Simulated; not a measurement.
# Na8Cl7, PBE: a self-consistent calculation at fixed positions

Program: an electronic-structure code (development build), plane waves with its own PAW datasets. The cell is a crystal's, with a point defect. It was generated, and needn't be a real material.

## Input

Lengths are in Å, energies in eV and positions fractional. Keys for the starting density, mixing and convergence are left out.

```yaml
crystal:
  lattice:
    - [0.0, 5.59402377, 5.59402377]
    - [5.59402377, 0.0, 5.59402377]
    - [5.59402377, 5.59402377, 0.0]
  atoms:
    - { symbol: Na, position: [0.0, 0.0, 0.0] }
    - { symbol: Na, position: [0.0, 0.0, 0.5], spin: 0.1667 }
    - { symbol: Na, position: [0.0, 0.5, 0.0], spin: 0.1667 }
    - { symbol: Na, position: [0.0, 0.5, 0.5], spin: 0.1667 }
    - { symbol: Na, position: [0.5, 0.0, 0.0], spin: 0.1667 }
    - { symbol: Na, position: [0.5, 0.0, 0.5], spin: 0.1667 }
    - { symbol: Na, position: [0.5, 0.5, 0.0], spin: 0.1667 }
    - { symbol: Na, position: [0.5, 0.5, 0.5] }
    - { symbol: Cl, position: [0.25, 0.25, 0.25] }
    - { symbol: Cl, position: [0.25, 0.25, 0.75] }
    - { symbol: Cl, position: [0.25, 0.75, 0.25] }
    - { symbol: Cl, position: [0.25, 0.75, 0.75] }
    - { symbol: Cl, position: [0.75, 0.25, 0.25] }
    - { symbol: Cl, position: [0.75, 0.25, 0.75] }
    - { symbol: Cl, position: [0.75, 0.75, 0.25] }
kpoints:
  mp_grid: { grid: [3, 3, 3], shift: [0.0, 0.0, 0.0] }
magnetization:
  spin_polarized: true
scf:
  occupations: { method: fermi_dirac, width: 0.0156 }
hamiltonian:
  pseudopotentials: { kind: paw }
  xc: pbe
basis:
  ecutwfc: 420
```

## Result

- Free energy: -19472.4563 eV per cell, -1298.1638 eV per atom (its zero depends on the PAW datasets)
- Energy extrapolated to zero smearing: -19472.4553 eV per cell
- Valence electrons: 121
- k-points at the start of the run: 4
- Spin: collinear
- Total spin moment of the cell: about 0.9 μB

Electrons near each atom are the smooth valence density's integral over a sphere (radii in Å: Na 1.40, Cl 1.28). The spheres may overlap, only waves up to 11 Å⁻¹ are summed, and the values aren't ionic charges. The spin moments are the program's own, from other spheres that don't overlap.

| Atom | Electrons | Spin moment, μB |
|---|---|---|
| Na 1 | 8.28 | 0.00 |
| Na 2 | 8.26 | 0.02 |
| Na 3 | 8.26 | 0.02 |
| Na 4 | 8.26 | 0.02 |
| Na 5 | 8.26 | 0.02 |
| Na 6 | 8.26 | 0.02 |
| Na 7 | 8.26 | 0.02 |
| Na 8 | 8.28 | 0.00 |
| Cl 9 | 6.26 | 0.00 |
| Cl 10 | 6.25 | 0.01 |
| Cl 11 | 6.25 | 0.01 |
| Cl 12 | 6.25 | 0.01 |
| Cl 13 | 6.25 | 0.01 |
| Cl 14 | 6.25 | 0.01 |
| Cl 15 | 6.25 | 0.01 |

Long-wave Fourier components of the smooth valence density, as its integral over the cell times exp(-iG·r), in electrons:

| h k l | d, Å | Re | Im |
|---|---|---|---|
| 0 0 1 | 6.459 | 0.00 | -6.06 |
| 0 1 0 | 6.459 | 0.00 | -6.06 |
| 1 0 0 | 6.459 | 0.00 | -6.06 |
| 1 1 1 | 6.459 | 0.00 | 6.06 |
| 0 1 1 | 5.594 | 5.77 | 0.00 |
| 1 0 1 | 5.594 | 5.77 | 0.00 |
| 1 1 0 | 5.594 | 5.77 | 0.00 |
| 0 1 -1 | 3.956 | -4.73 | 0.00 |
| 1 0 -1 | 3.956 | -4.73 | 0.00 |
| 1 1 2 | 3.956 | -4.73 | 0.00 |
| 1 2 1 | 3.956 | -4.73 | 0.00 |
| 1 -1 0 | 3.956 | -4.73 | 0.00 |
| 2 1 1 | 3.956 | -4.73 | 0.00 |
| 1 1 -1 | 3.373 | 0.00 | -4.07 |

This state isn't known to be the ground state.
